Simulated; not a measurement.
# LuCu5, r2SCAN0: a self-consistent calculation at fixed positions

Program: an electronic-structure code (development build), plane waves with its own PAW datasets. The cell is strained, with displaced atoms. It was generated, and needn't be a real material.

## Input

Lengths are in Å, energies in eV and positions fractional. Keys for the starting density, mixing and convergence are left out.

```yaml
crystal:
  lattice:
    - [-0.051376, 3.645869, 3.492262]
    - [3.633457, -0.123004, 3.56389]
    - [3.426077, 3.510118, 0.084375]
  atoms:
    - { symbol: Lu, position: [0.957696, 0.925336, 0.069388] }
    - { symbol: Cu, position: [0.576318, 0.550687, 0.762136], spin: 1.0 }
    - { symbol: Cu, position: [0.084511, 0.652109, 0.672345], spin: 1.0 }
    - { symbol: Cu, position: [0.617867, 0.603761, 0.209386], spin: 1.0 }
    - { symbol: Cu, position: [0.581764, 0.11533, 0.64422], spin: 1.0 }
    - { symbol: Cu, position: [0.307383, 0.148306, 0.309963], spin: 1.0 }
kpoints:
  mp_grid: { grid: [4, 4, 5], shift: [0, 0, 0] }
magnetization:
  spin_polarized: true
scf:
  occupations: { method: gaussian, width: 0.2067 }
hamiltonian:
  pseudopotentials: { kind: paw }
  xc: r2scan0
basis:
  ecutwfc: 500
```

## Result

- Free energy: -47883.9565 eV per cell, -7980.6594 eV per atom (its zero depends on the PAW datasets)
- Energy extrapolated to zero smearing: -47883.9531 eV per cell
- Valence electrons: 120
- k-points at the start of the run: 42
- Spin: collinear
- Total spin moment of the cell: about 0.2 μB

Electrons near each atom are the smooth valence density's integral over a sphere (radii in Å: Lu 1.40, Cu 1.40). The spheres may overlap, only waves up to 11 Å⁻¹ are summed, and the values aren't ionic charges. The spin moments are the program's own, from other spheres that don't overlap.

| Atom | Electrons | Spin moment, μB |
|---|---|---|
| Lu 1 | 22.90 | 0.02 |
| Cu 2 | 18.73 | 0.01 |
| Cu 3 | 18.77 | 0.02 |
| Cu 4 | 18.83 | 0.01 |
| Cu 5 | 18.68 | 0.01 |
| Cu 6 | 18.51 | 0.01 |

Long-wave Fourier components of the smooth valence density, as the integral over the cell of the density times exp(-iG·r), in electrons:

| h k l | d, Å | Re | Im |
|---|---|---|---|
| 0 1 0 | 4.261 | 1.88 | 13.6 |
| 1 0 0 | 4.145 | -13.4 | 8.34 |
| 1 1 1 | 4.076 | -4.34 | 3.21 |
| 0 0 1 | 3.945 | -0.47 | 4.18 |
| 1 0 1 | 3.632 | 9.06 | 8.16 |
| 0 1 1 | 3.546 | -2.60 | -1.78 |
| 1 1 0 | 3.483 | 6.00 | 11.9 |
| 1 -1 0 | 2.634 | 24.1 | -26.7 |
| 1 2 1 | 2.542 | 22.7 | 1.03 |
| 2 1 1 | 2.522 | 23.0 | 0.95 |
| 0 1 -1 | 2.507 | 9.27 | 27.4 |
| 1 1 2 | 2.451 | 35.1 | 7.49 |
| 1 0 -1 | 2.431 | 19.6 | 12.9 |
| 1 -1 1 | 2.228 | 23.3 | -26.3 |

This state isn't known to be the ground state.
